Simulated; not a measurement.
# Zn8Th2, r2SCAN: a self-consistent calculation at fixed positions

Program: an electronic-structure code (development build), plane waves with its own PAW datasets. The cell is strained, with displaced atoms. It was generated, and needn't be a real material.

## Input

Lengths are in Å, energies in eV and positions fractional. Keys for the starting density, mixing and convergence are left out.

```yaml
crystal:
  lattice:
    - [-2.132343, 2.15946, 5.205065]
    - [4.269006, 0.002877, 0.000595]
    - [2.138097, 6.462645, -5.196201]
  atoms:
    - { symbol: Zn, position: [0.136775, 0.215035, 0.636866] }
    - { symbol: Zn, position: [0.640778, 0.298827, 0.137656] }
    - { symbol: Zn, position: [0.386892, 0.733681, 0.910726] }
    - { symbol: Zn, position: [0.891381, 0.75043, 0.378964] }
    - { symbol: Zn, position: [0.078583, 0.331731, 0.333752] }
    - { symbol: Zn, position: [0.557511, 0.363686, 0.806094] }
    - { symbol: Zn, position: [0.469594, 0.687209, 0.201679] }
    - { symbol: Zn, position: [0.886638, 0.591578, 0.7037] }
    - { symbol: Th, position: [0.942855, 0.905313, 0.028486] }
    - { symbol: Th, position: [0.531031, 0.094592, 0.501189] }
kpoints:
  mp_grid: { grid: [4, 5, 3], shift: [0.0, 0.0, 0.5] }
magnetization:
  spin_polarized: false
scf:
  occupations: { method: cold, width: 0.0107 }
  lower_state_search: "off"
hamiltonian:
  pseudopotentials: { kind: paw }
  xc: r2scan
basis:
  ecutwfc: 500
```

## Result

- Free energy: -53095.7791 eV per cell, -5309.5779 eV per atom (its zero depends on the PAW datasets)
- Energy extrapolated to zero smearing: -53095.7791 eV per cell
- Valence electrons: 120
- k-points at the start of the run: 31
- Spin: not polarised

Electrons near each atom are the smooth valence density's integral over a sphere (radii in Å: Zn 1.40, Th 1.40). The spheres may overlap, only waves up to 11 Å⁻¹ are summed, and the values aren't ionic charges.

| Atom | Electrons |
|---|---|
| Zn 1 | 11.35 |
| Zn 2 | 11.57 |
| Zn 3 | 11.35 |
| Zn 4 | 11.53 |
| Zn 5 | 11.55 |
| Zn 6 | 11.64 |
| Zn 7 | 11.56 |
| Zn 8 | 11.50 |
| Th 9 | 8.46 |
| Th 10 | 8.45 |

Long-wave Fourier components of the smooth valence density, as the integral over the cell of the density times exp(-iG·r), in electrons:

| h k l | d, Å | Re | Im |
|---|---|---|---|
| 0 0 1 | 7.960 | -0.46 | -2.66 |
| 1 0 0 | 5.410 | -2.95 | 8.09 |
| 1 0 -1 | 5.203 | -24.4 | 3.06 |
| 1 0 1 | 3.986 | -16.6 | 1.49 |
| 0 0 2 | 3.980 | -15.0 | 0.89 |
| 0 1 0 | 3.950 | -14.9 | -0.92 |
| 1 -1 -1 | 3.949 | -20.0 | 1.28 |
| 0 1 1 | 3.765 | 2.54 | 6.81 |
| 1 -1 0 | 3.761 | 6.43 | -5.73 |
| 1 0 -2 | 3.745 | -3.62 | -5.34 |
| 1 -1 -2 | 3.350 | 1.34 | 3.77 |
| 0 1 -1 | 3.348 | -7.53 | 12.3 |
| 0 1 2 | 3.035 | 6.56 | 2.15 |
| 1 -1 1 | 3.031 | 7.08 | 3.10 |

This state isn't known to be the ground state.
